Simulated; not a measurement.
# Ni2F4, r2SCAN: a self-consistent calculation at fixed positions

Program: an electronic-structure code (development build), plane waves with its own PAW datasets. The cell is a known structure type with other elements put in, at an estimated volume. It was generated, and needn't be a real material.

## Input

Lengths are in Å, energies in eV and positions fractional. Keys for the starting density, mixing and convergence are left out.

```yaml
crystal:
  lattice:
    - [4.58485679, 0.0, 0.0]
    - [0.0, 4.58485679, 0.0]
    - [0.0, 0.0, 3.0138633]
  atoms:
    - { symbol: Ni, position: [0.0, 0.0, 0.0], spin: 2.0 }
    - { symbol: Ni, position: [0.5, 0.5, 0.5], spin: -2.0 }
    - { symbol: F, position: [0.304, 0.304, 0.0] }
    - { symbol: F, position: [0.696, 0.696, 0.0] }
    - { symbol: F, position: [0.804, 0.196, 0.5] }
    - { symbol: F, position: [0.196, 0.804, 0.5] }
kpoints:
  mp_grid: { grid: [4, 4, 6], shift: [0.5, 0.5, 0.5] }
magnetization:
  spin_polarized: true
scf:
  occupations: { method: fermi_dirac, width: 0.0244 }
hamiltonian:
  pseudopotentials: { kind: paw }
  xc: r2scan
basis:
  ecutwfc: 500
```

## Result

- Free energy: -14931.4805 eV per cell, -2488.5801 eV per atom (its zero depends on the PAW datasets)
- Energy extrapolated to zero smearing: -14931.4805 eV per cell
- Valence electrons: 64
- k-points at the start of the run: 18
- Spin: collinear
- Total spin moment of the cell: about 0.0 μB

Electrons near each atom are the smooth valence density's integral over a sphere (radii in Å: Ni 1.38, F 0.96). The spheres may overlap, only waves up to 11 Å⁻¹ are summed, and the values aren't ionic charges. The spin moments are the program's own, from other spheres that don't overlap.

| Atom | Electrons | Spin moment, μB |
|---|---|---|
| Ni 1 | 17.83 | 1.69 |
| Ni 2 | 17.83 | -1.69 |
| F 3 | 6.78 | -0.04 |
| F 4 | 6.78 | -0.04 |
| F 5 | 6.78 | 0.04 |
| F 6 | 6.78 | 0.04 |

Long-wave Fourier components of the smooth valence density, as its integral over the cell times exp(-iG·r), in electrons:

| h k l | d, Å | Re | Im |
|---|---|---|---|
| 1 1 0 | 3.242 | 30.2 | 0.00 |
| 1 -1 0 | 3.242 | 30.2 | 0.00 |
| 0 1 1 | 2.518 | 18.0 | 0.00 |
| 0 1 -1 | 2.518 | 18.0 | 0.00 |
| 1 0 1 | 2.518 | 18.0 | 0.00 |
| 1 0 -1 | 2.518 | 18.0 | 0.00 |
| 0 2 0 | 2.292 | 9.05 | 0.00 |
| 2 0 0 | 2.292 | 9.05 | 0.00 |
| 1 1 1 | 2.207 | -15.7 | 0.00 |
| 1 1 -1 | 2.207 | -15.7 | 0.00 |
| 1 -1 1 | 2.207 | 15.7 | 0.00 |
| 1 -1 -1 | 2.207 | 15.7 | 0.00 |
| 1 2 0 | 2.050 | 9.75 | 0.00 |
| 1 -2 0 | 2.050 | -9.75 | 0.00 |

This state isn't known to be the ground state.
